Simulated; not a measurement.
# SnBF6, PBEsol: a self-consistent calculation at fixed positions

Program: an electronic-structure code (development build), plane waves with its own PAW datasets. The cell is a known structure type with other elements put in, then strained and with its atoms displaced. It was generated, and needn't be a real material.

## Input

Lengths are in Å, energies in eV and positions fractional. Keys for the starting density, mixing and convergence are left out.

```yaml
crystal:
  lattice:
    - [2.554014, 4.384763, -0.020789]
    - [-2.485204, 4.345036, 0.025125]
    - [-2.548837, 1.437319, 4.578148]
  atoms:
    - { symbol: Sn, position: [0.00241, 0.990426, 0.995927] }
    - { symbol: B, position: [0.500424, 0.999047, 0.504426] }
    - { symbol: F, position: [0.253577, 0.84484, 0.774591] }
    - { symbol: F, position: [0.904085, 0.464595, 0.775321] }
    - { symbol: F, position: [0.600066, 0.125292, 0.78361] }
    - { symbol: F, position: [0.786788, 0.11321, 0.255385] }
    - { symbol: F, position: [0.088663, 0.550929, 0.234316] }
    - { symbol: F, position: [0.402631, 0.833947, 0.256379] }
kpoints:
  mp_grid: { grid: [4, 5, 4], shift: [0.5, 0.5, 0.5] }
magnetization:
  spin_polarized: false
scf:
  occupations: { method: cold, width: 0.0906 }
  lower_state_search: "off"
hamiltonian:
  pseudopotentials: { kind: paw }
  xc: pbesol
basis:
  ecutwfc: 420
```

## Result

- Free energy: -10900.1132 eV per cell, -1362.5141 eV per atom (its zero depends on the PAW datasets)
- Energy extrapolated to zero smearing: -10900.1133 eV per cell
- Valence electrons: 59
- k-points at the start of the run: 40
- Spin: not polarised

Electrons near each atom are the smooth valence density's integral over a sphere (radii in Å: Sn 1.40, B 1.15, F 0.96). The spheres may overlap, only waves up to 11 Å⁻¹ are summed, and the values aren't ionic charges.

| Atom | Electrons |
|---|---|
| Sn 1 | 13.80 |
| B 2 | 1.79 |
| F 3 | 6.73 |
| F 4 | 6.73 |
| F 5 | 6.69 |
| F 6 | 6.70 |
| F 7 | 6.81 |
| F 8 | 6.67 |

Long-wave Fourier components of the smooth valence density, as its integral over the cell times exp(-iG·r), in electrons:

| h k l | d, Å | Re | Im |
|---|---|---|---|
| 0 0 1 | 4.554 | 12.1 | 0.00 |
| 1 0 0 | 4.164 | 9.90 | 0.01 |
| 1 1 0 | 4.156 | 9.81 | 0.66 |
| 0 1 1 | 4.150 | 11.8 | 0.41 |
| 1 0 -1 | 3.721 | 12.6 | 1.18 |
| 1 1 1 | 3.680 | 13.9 | -0.44 |
| 0 1 0 | 3.633 | 14.0 | 3.07 |
| 0 1 2 | 2.704 | 5.84 | 0.71 |
| 1 1 -1 | 2.688 | 3.96 | 2.02 |
| 1 0 1 | 2.677 | 7.01 | -1.24 |
| 2 1 0 | 2.537 | -3.91 | 0.20 |
| 1 -1 -1 | 2.519 | -7.65 | 0.19 |
| 1 2 1 | 2.503 | -7.65 | 1.00 |
| 1 0 -2 | 2.336 | 5.70 | 0.90 |

This state isn't known to be the ground state.
